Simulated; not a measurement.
# HCoCrNd, PBE +U: a self-consistent calculation at fixed positions

Program: an electronic-structure code (development build), plane waves with its own PAW datasets. The cell is a known structure type with other elements put in, at an estimated volume. It was generated, and needn't be a real material.

## Input

Lengths are in Å, energies in eV and positions fractional. Keys for the starting density, mixing and convergence are left out.

```yaml
crystal:
  lattice:
    - [2.04902266, 3.54900758, 0.0]
    - [-2.04902266, 3.54900758, 0.0]
    - [0.0, 0.0, 4.64258932]
  atoms:
    - { symbol: H, position: [0.6667, 0.6666, 0.964] }
    - { symbol: Co, position: [0.3333, 0.3334, 0.4465] }
    - { symbol: Cr, position: [0.6667, 0.6666, 0.6164] }
    - { symbol: Nd, position: [0.0, 0.0, 0.0] }
kpoints:
  mp_grid: { grid: [5, 5, 4], shift: [0.0, 0.0, 0.5] }
magnetization:
  spin_polarized: true
scf:
  occupations: { method: methfessel_paxton, width: 0.1409 }
hamiltonian:
  pseudopotentials: { kind: paw }
  xc: pbe
  hubbard:
    projectors: all-electron-ortho-atomic
    sites:
      - { species: Co, l: d, u_eff: 5.91 }
      - { species: Nd, l: f, u_eff: 3.03 }
basis:
  ecutwfc: 420
```

## Result

- Free energy: -15846.7486 eV per cell, -3961.6872 eV per atom (its zero depends on the PAW datasets)
- Energy extrapolated to zero smearing: -15846.7483 eV per cell
- Valence electrons: 46
- k-points at the start of the run: 50 (the crystal's symmetry wasn't imposed)
- Spin: collinear
- Total spin moment of the cell: about 1.7 μB

Electrons near each atom are the smooth valence density's integral over a sphere (radii in Å: H 0.66, Co 1.39, Cr 1.40, Nd 1.40). The spheres may overlap, only waves up to 11 Å⁻¹ are summed, and the values aren't ionic charges. The spin moments are the program's own, from other spheres that don't overlap.

| Atom | Electrons | Spin moment, μB |
|---|---|---|
| H 1 | 0.73 | 0.00 |
| Co 2 | 16.41 | 1.83 |
| Cr 3 | 13.42 | -2.13 |
| Nd 4 | 11.52 | 2.91 |

Long-wave Fourier components of the smooth valence density, as its integral over the cell times exp(-iG·r), in electrons:

| h k l | d, Å | Re | Im |
|---|---|---|---|
| 0 0 1 | 4.643 | -12.1 | 3.12 |
| 0 1 0 | 3.549 | -4.52 | -2.15 |
| 1 0 0 | 3.549 | -4.51 | -2.14 |
| 1 1 0 | 3.549 | -4.51 | 2.14 |
| 0 1 1 | 2.820 | 5.89 | 3.66 |
| 0 1 -1 | 2.820 | 23.5 | 5.85 |
| 1 0 1 | 2.820 | 5.87 | 3.66 |
| 1 0 -1 | 2.820 | 23.5 | 5.85 |
| 1 1 1 | 2.820 | 23.5 | -5.85 |
| 1 1 -1 | 2.820 | 5.87 | -3.66 |
| 0 0 2 | 2.321 | 14.1 | -0.63 |
| 1 -1 0 | 2.049 | 20.5 | 0.00 |
| 1 2 0 | 2.049 | 20.5 | 0.00 |
| 2 1 0 | 2.049 | 20.5 | 0.00 |

This state isn't known to be the ground state. An open f shell has many self-consistent states, and a run often ends in a higher one.
